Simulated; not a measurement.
# K2Cd2Sb2, a composed functional: a self-consistent calculation at fixed positions

Program: an electronic-structure code (development build), plane waves with its own PAW datasets. The cell is a known structure type with other elements put in, at an estimated volume. It was generated, and needn't be a real material.

## Input

Lengths are in Å, energies in eV and positions fractional. Keys for the starting density, mixing and convergence are left out.

```yaml
crystal:
  lattice:
    - [4.7533, 0.0, 0.0]
    - [-2.37665, 4.116483, 0.0]
    - [0.0, 0.0, 10.993314]
  atoms:
    - { symbol: K, position: [0.0, 0.0, 0.0] }
    - { symbol: K, position: [0.0, 0.0, 0.5] }
    - { symbol: Cd, position: [0.3333, 0.6667, 0.75] }
    - { symbol: Cd, position: [0.6666, 0.3333, 0.25] }
    - { symbol: Sb, position: [0.3333, 0.6667, 0.25] }
    - { symbol: Sb, position: [0.6666, 0.3333, 0.75] }
kpoints:
  mp_grid: { grid: [5, 5, 2], shift: [0.0, 0.0, 0.0] }
magnetization:
  spin_polarized: false
scf:
  occupations: { method: gaussian, width: 0.0172 }
  lower_state_search: "off"
hamiltonian:
  pseudopotentials: { kind: paw }
  xc: { exchange: { slater: 0.78, rpbe: 0.22 }, correlation: pbe }
basis:
  ecutwfc: 420
```

## Result

- Free energy: -31846.9385 eV per cell, -5307.8231 eV per atom (its zero depends on the PAW datasets)
- Energy extrapolated to zero smearing: -31846.9383 eV per cell
- Valence electrons: 88
- k-points at the start of the run: 18
- Spin: not polarised

Electrons near each atom are the smooth valence density's integral over a sphere (radii in Å: K 1.40, Cd 1.40, Sb 1.40). The spheres may overlap, only waves up to 11 Å⁻¹ are summed, and the values aren't ionic charges.

| Atom | Electrons |
|---|---|
| K 1 | 7.80 |
| K 2 | 7.80 |
| Cd 3 | 18.79 |
| Cd 4 | 18.79 |
| Sb 5 | 13.16 |
| Sb 6 | 13.16 |

Long-wave Fourier components of the smooth valence density, as the integral over the cell of the density times exp(-iG·r), in electrons:

| h k l | d, Å | Re | Im |
|---|---|---|---|
| 0 0 2 | 5.497 | -45.8 | 0.00 |
| 0 1 0 | 4.117 | -14.4 | 0.00 |
| 1 0 0 | 4.117 | -14.4 | -0.01 |
| 1 -1 0 | 4.117 | -14.4 | -0.01 |
| 0 1 1 | 3.855 | -8.23 | 0.00 |
| 0 1 -1 | 3.855 | 8.23 | 0.00 |
| 1 0 1 | 3.855 | 8.23 | 0.00 |
| 1 0 -1 | 3.855 | -8.23 | 0.00 |
| 1 -1 1 | 3.855 | -8.23 | 0.00 |
| 1 -1 -1 | 3.855 | 8.23 | 0.00 |
| 0 1 2 | 3.295 | 34.6 | 0.00 |
| 0 1 -2 | 3.295 | 34.6 | 0.00 |
| 1 0 2 | 3.295 | 34.7 | 0.01 |
| 1 0 -2 | 3.295 | 34.7 | 0.01 |

This state isn't known to be the ground state.
